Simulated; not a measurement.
# Re2Sb2Si2, a composed functional: a self-consistent calculation at fixed positions

Program: an electronic-structure code (development build), plane waves with its own PAW datasets. The cell is a known structure type with other elements put in, at an estimated volume. It was generated, and needn't be a real material.

## Input

Lengths are in Å, energies in eV and positions fractional. Keys for the starting density, mixing and convergence are left out.

```yaml
crystal:
  lattice:
    - [3.386074, 0.0, 0.0]
    - [0.0, 3.386074, 0.0]
    - [0.0, 0.0, 8.5378]
  atoms:
    - { symbol: Re, position: [0.75, 0.75, 0.73063] }
    - { symbol: Re, position: [0.25, 0.25, 0.26937] }
    - { symbol: Sb, position: [0.25, 0.25, 0.9146] }
    - { symbol: Sb, position: [0.75, 0.75, 0.0854] }
    - { symbol: Si, position: [0.75, 0.75, 0.4152] }
    - { symbol: Si, position: [0.25, 0.25, 0.5848] }
kpoints:
  mp_grid: { grid: [5, 5, 2], shift: [0.0, 0.0, 0.0] }
magnetization:
  spin_polarized: false
scf:
  occupations: { method: fermi_dirac, width: 0.072 }
  lower_state_search: "off"
hamiltonian:
  pseudopotentials: { kind: paw }
  xc:
    exchange: { pbe: { weight: 1.0, kappa: 0.727, mu: 0.1857 } }
    correlation: lda
basis:
  ecutwfc: 420
```

## Result

- Free energy: -36111.6678 eV per cell, -6018.6113 eV per atom (its zero depends on the PAW datasets)
- Energy extrapolated to zero smearing: -36111.6322 eV per cell
- Valence electrons: 68
- k-points at the start of the run: 12
- Spin: not polarised

Electrons near each atom are the smooth valence density's integral over a sphere (radii in Å: Re 1.40, Sb 1.40, Si 1.40). The spheres may overlap, only waves up to 11 Å⁻¹ are summed, and the values aren't ionic charges.

| Atom | Electrons |
|---|---|
| Re 1 | 13.70 |
| Re 2 | 13.70 |
| Sb 3 | 13.55 |
| Sb 4 | 13.55 |
| Si 5 | 3.48 |
| Si 6 | 3.48 |

Long-wave Fourier components of the smooth valence density, as its integral over the cell times exp(-iG·r), in electrons:

| h k l | d, Å | Re | Im |
|---|---|---|---|
| 0 0 1 | 8.538 | 14.5 | 0.00 |
| 0 0 2 | 4.269 | -8.57 | 0.00 |
| 0 1 1 | 3.148 | -6.59 | 0.00 |
| 0 1 -1 | 3.148 | 6.59 | 0.00 |
| 1 0 1 | 3.148 | -6.59 | 0.00 |
| 1 0 -1 | 3.148 | 6.59 | 0.00 |
| 0 0 3 | 2.846 | 5.16 | 0.00 |
| 0 1 2 | 2.653 | 16.3 | 0.00 |
| 0 1 -2 | 2.653 | -16.3 | 0.00 |
| 1 0 2 | 2.653 | 16.3 | 0.00 |
| 1 0 -2 | 2.653 | -16.3 | 0.00 |
| 1 1 0 | 2.394 | -27.6 | 0.00 |
| 1 -1 0 | 2.394 | 27.6 | 0.00 |
| 1 1 1 | 2.305 | -9.89 | 0.00 |

This state isn't known to be the ground state.
